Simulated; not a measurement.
# Ag4Cd4, BLYP: a self-consistent calculation at fixed positions

Program: an electronic-structure code (development build), plane waves with its own PAW datasets. The cell is strained, with displaced atoms. It was generated, and needn't be a real material.

## Input

Lengths are in Å, energies in eV and positions fractional. Keys for the starting density, mixing and convergence are left out.

```yaml
crystal:
  lattice:
    - [6.663582, 3.313683, -0.051126]
    - [-0.060261, 6.747889, -0.00729]
    - [-0.02374, -0.003645, 3.360253]
  atoms:
    - { symbol: Ag, position: [0.987614, 0.010779, 0.993045] }
    - { symbol: Ag, position: [0.985877, 0.503946, 0.999891] }
    - { symbol: Ag, position: [0.506871, 0.260265, 0.988336] }
    - { symbol: Ag, position: [0.49992, 0.750837, 0.00731] }
    - { symbol: Cd, position: [0.249514, 0.128091, 0.498831] }
    - { symbol: Cd, position: [0.249891, 0.623537, 0.515053] }
    - { symbol: Cd, position: [0.749257, 0.374944, 0.499987] }
    - { symbol: Cd, position: [0.759022, 0.859583, 0.49603] }
kpoints:
  mp_grid: { grid: [3, 3, 5], shift: [0.0, 0.5, 0.5] }
magnetization:
  spin_polarized: false
scf:
  occupations: { method: cold, width: 0.0831 }
  lower_state_search: "off"
hamiltonian:
  pseudopotentials: { kind: paw }
  xc: blyp
basis:
  ecutwfc: 420
```

## Result

- Free energy: -63502.8693 eV per cell, -7937.8587 eV per atom (its zero depends on the PAW datasets)
- Energy extrapolated to zero smearing: -63502.8687 eV per cell
- Valence electrons: 156
- k-points at the start of the run: 23
- Spin: not polarised

Electrons near each atom are the smooth valence density's integral over a sphere (radii in Å: Ag 1.40, Cd 1.40). The spheres may overlap, only waves up to 11 Å⁻¹ are summed, and the values aren't ionic charges.

| Atom | Electrons |
|---|---|
| Ag 1 | 18.10 |
| Ag 2 | 18.12 |
| Ag 3 | 18.09 |
| Ag 4 | 18.10 |
| Cd 5 | 18.77 |
| Cd 6 | 18.78 |
| Cd 7 | 18.85 |
| Cd 8 | 18.81 |

Long-wave Fourier components of the smooth valence density, as its integral over the cell times exp(-iG·r), in electrons:

| h k l | d, Å | Re | Im |
|---|---|---|---|
| 1 0 0 | 6.692 | 0.91 | 3.60 |
| 0 1 0 | 6.069 | -2.68 | 0.10 |
| 1 1 0 | 5.982 | 1.02 | -1.13 |
| 1 -1 0 | 3.753 | 2.08 | -1.03 |
| 2 1 0 | 3.691 | -2.01 | -0.22 |
| 1 2 0 | 3.373 | -3.33 | -4.56 |
| 0 0 1 | 3.360 | -3.23 | 1.88 |
| 2 0 0 | 3.346 | -3.58 | 4.76 |
| 0 2 0 | 3.034 | -2.93 | -0.82 |
| 1 0 -1 | 3.020 | -2.23 | 2.43 |
| 2 2 0 | 2.991 | 1.58 | 4.72 |
| 1 0 1 | 2.986 | 0.63 | 2.80 |
| 0 1 1 | 2.945 | 1.24 | -1.74 |
| 1 1 -1 | 2.940 | 4.13 | -2.46 |

This state isn't known to be the ground state.
